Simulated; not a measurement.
# B3N6NaSr4, r2SCAN: a self-consistent calculation at fixed positions

Program: an electronic-structure code (development build), plane waves with its own PAW datasets. The cell is a slab in vacuum. It was generated, and needn't be a real material.

## Input

Lengths are in Å, energies in eV and positions fractional. Keys for the starting density, mixing and convergence are left out.

```yaml
crystal:
  lattice:
    - [6.459824, 0.0, 0.0]
    - [-0.321347, 10.778789, 0.0]
    - [0.0, 0.0, 15.522091]
  atoms:
    - { symbol: B, position: [0.729042, 0.914533, 0.16313] }
    - { symbol: B, position: [0.399564, 0.669999, 0.066893] }
    - { symbol: B, position: [0.38851, 0.172376, 0.065274] }
    - { symbol: "N", position: [0.948116, 0.420089, 0.036029] }
    - { symbol: "N", position: [0.517568, 0.580248, 0.096875] }
    - { symbol: "N", position: [0.838524, 0.91701, 0.095817] }
    - { symbol: "N", position: [0.267835, 0.756497, 0.029408] }
    - { symbol: "N", position: [0.264757, 0.082282, 0.033223] }
    - { symbol: "N", position: [0.514173, 0.255391, 0.099583] }
    - { symbol: Na, position: [0.735115, 0.425276, 0.165304] }
    - { symbol: Sr, position: [0.89402, 0.668284, 0.065373] }
    - { symbol: Sr, position: [0.894988, 0.171065, 0.067036] }
    - { symbol: Sr, position: [0.22332, 0.920719, 0.161802] }
    - { symbol: Sr, position: [0.235366, 0.422211, 0.165939] }
kpoints:
  mp_grid: { grid: [3, 2, 1], shift: [0.0, 0.0, 0.0] }
magnetization:
  spin_polarized: false
scf:
  occupations: { method: methfessel_paxton, width: 0.2159 }
  lower_state_search: "off"
hamiltonian:
  pseudopotentials: { kind: paw }
  xc: r2scan
basis:
  ecutwfc: 500
```

## Result

- Free energy: -18487.6147 eV per cell, -1320.5439 eV per atom (its zero depends on the PAW datasets)
- Energy extrapolated to zero smearing: -18487.6048 eV per cell
- Valence electrons: 88
- k-points at the start of the run: 4
- Spin: not polarised

Electrons near each atom are the smooth valence density's integral over a sphere (radii in Å: B 1.15, N 1.02, Na 1.40, Sr 1.40). The spheres may overlap, only waves up to 11 Å⁻¹ are summed, and the values aren't ionic charges.

| Atom | Electrons |
|---|---|
| B 1 | 3.62 |
| B 2 | 4.18 |
| B 3 | 4.54 |
| N 4 | 4.41 |
| N 5 | 5.01 |
| N 6 | 5.10 |
| N 7 | 4.85 |
| N 8 | 4.96 |
| N 9 | 5.03 |
| Na 10 | 8.37 |
| Sr 11 | 8.00 |
| Sr 12 | 7.98 |
| Sr 13 | 7.97 |
| Sr 14 | 8.01 |

Long-wave Fourier components of the smooth valence density, as its integral over the cell times exp(-iG·r), in electrons:

| h k l | d, Å | Re | Im |
|---|---|---|---|
| 0 0 1 | 15.522 | 66.0 | -47.9 |
| 0 1 0 | 10.779 | -5.32 | -2.31 |
| 0 1 1 | 8.854 | -5.02 | 3.61 |
| 0 1 -1 | 8.854 | -0.35 | -5.73 |
| 0 0 2 | 7.761 | 20.5 | -61.1 |
| 1 0 0 | 6.457 | 5.81 | -1.16 |
| 0 1 2 | 6.298 | 0.14 | 6.40 |
| 0 1 -2 | 6.298 | 5.21 | -3.22 |
| 1 0 1 | 5.962 | 6.36 | -1.16 |
| 1 0 -1 | 5.962 | 5.45 | 0.15 |
| 1 -1 0 | 5.613 | -0.59 | -9.08 |
| 1 1 0 | 5.468 | 6.41 | -6.12 |
| 0 2 0 | 5.389 | 4.28 | 5.62 |
| 1 -1 1 | 5.279 | -6.52 | -8.50 |

This state isn't known to be the ground state.
